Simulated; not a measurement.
# TlAlF4, r2SCAN: a self-consistent calculation at fixed positions

Program: an electronic-structure code (development build), plane waves with its own PAW datasets. The cell is disordered. It was generated, and needn't be a real material.

## Input

Lengths are in Å, energies in eV and positions fractional. Keys for the starting density, mixing and convergence are left out.

```yaml
crystal:
  lattice:
    - [4.724954, -0.237042, 0.195395]
    - [-0.368027, 4.497198, -0.871607]
    - [-0.31432, 0.919852, 4.019308]
  atoms:
    - { symbol: Tl, position: [0.580419, 0.270985, 0.567783] }
    - { symbol: Al, position: [0.07461, 0.264574, 0.073491] }
    - { symbol: F, position: [0.857757, 0.809705, 0.571685] }
    - { symbol: F, position: [0.447692, 0.911837, 0.087164] }
    - { symbol: F, position: [0.812769, 0.747242, 0.09776] }
    - { symbol: F, position: [0.324152, 0.729637, 0.673271] }
kpoints:
  mp_grid: { grid: [4, 4, 4], shift: [0.0, 0.0, 0.5] }
magnetization:
  spin_polarized: false
scf:
  occupations: { method: fermi_dirac }
  lower_state_search: "off"
hamiltonian:
  pseudopotentials: { kind: paw }
  xc: r2scan
basis:
  ecutwfc: 500
```

## Result

- Free energy: -15230.2108 eV per cell, -2538.3685 eV per atom (its zero depends on the PAW datasets)
- Energy extrapolated to zero smearing: -15230.1305 eV per cell
- Valence electrons: 44
- k-points at the start of the run: 32
- Spin: not polarised

Electrons near each atom are the smooth valence density's integral over a sphere (radii in Å: Tl 1.40, Al 1.40, F 0.96). The spheres may overlap, only waves up to 11 Å⁻¹ are summed, and the values aren't ionic charges.

| Atom | Electrons |
|---|---|
| Tl 1 | 11.09 |
| Al 2 | 1.37 |
| F 3 | 6.55 |
| F 4 | 6.58 |
| F 5 | 6.54 |
| F 6 | 6.58 |

Long-wave Fourier components of the smooth valence density, as the integral over the cell of the density times exp(-iG·r), in electrons:

| h k l | d, Å | Re | Im |
|---|---|---|---|
| 1 0 0 | 4.686 | -9.80 | 7.15 |
| 0 1 0 | 4.550 | 5.42 | 11.4 |
| 0 0 1 | 4.128 | -5.46 | 4.69 |
| 1 -1 0 | 3.510 | -2.42 | -6.35 |
| 1 0 -1 | 3.164 | -1.55 | -0.34 |
| 0 1 1 | 3.110 | 3.57 | 3.29 |
| 1 1 0 | 3.064 | -2.08 | 6.07 |
| 1 0 1 | 3.035 | 4.15 | -3.98 |
| 0 1 -1 | 3.008 | 2.97 | 8.22 |
| 1 -1 -1 | 2.753 | -0.73 | 7.49 |
| 1 -1 1 | 2.602 | -0.99 | 1.78 |
| 1 1 -1 | 2.466 | -6.06 | -17.3 |
| 1 1 1 | 2.455 | -12.4 | -0.23 |
| 2 0 0 | 2.343 | -0.62 | 9.96 |

This state isn't known to be the ground state.
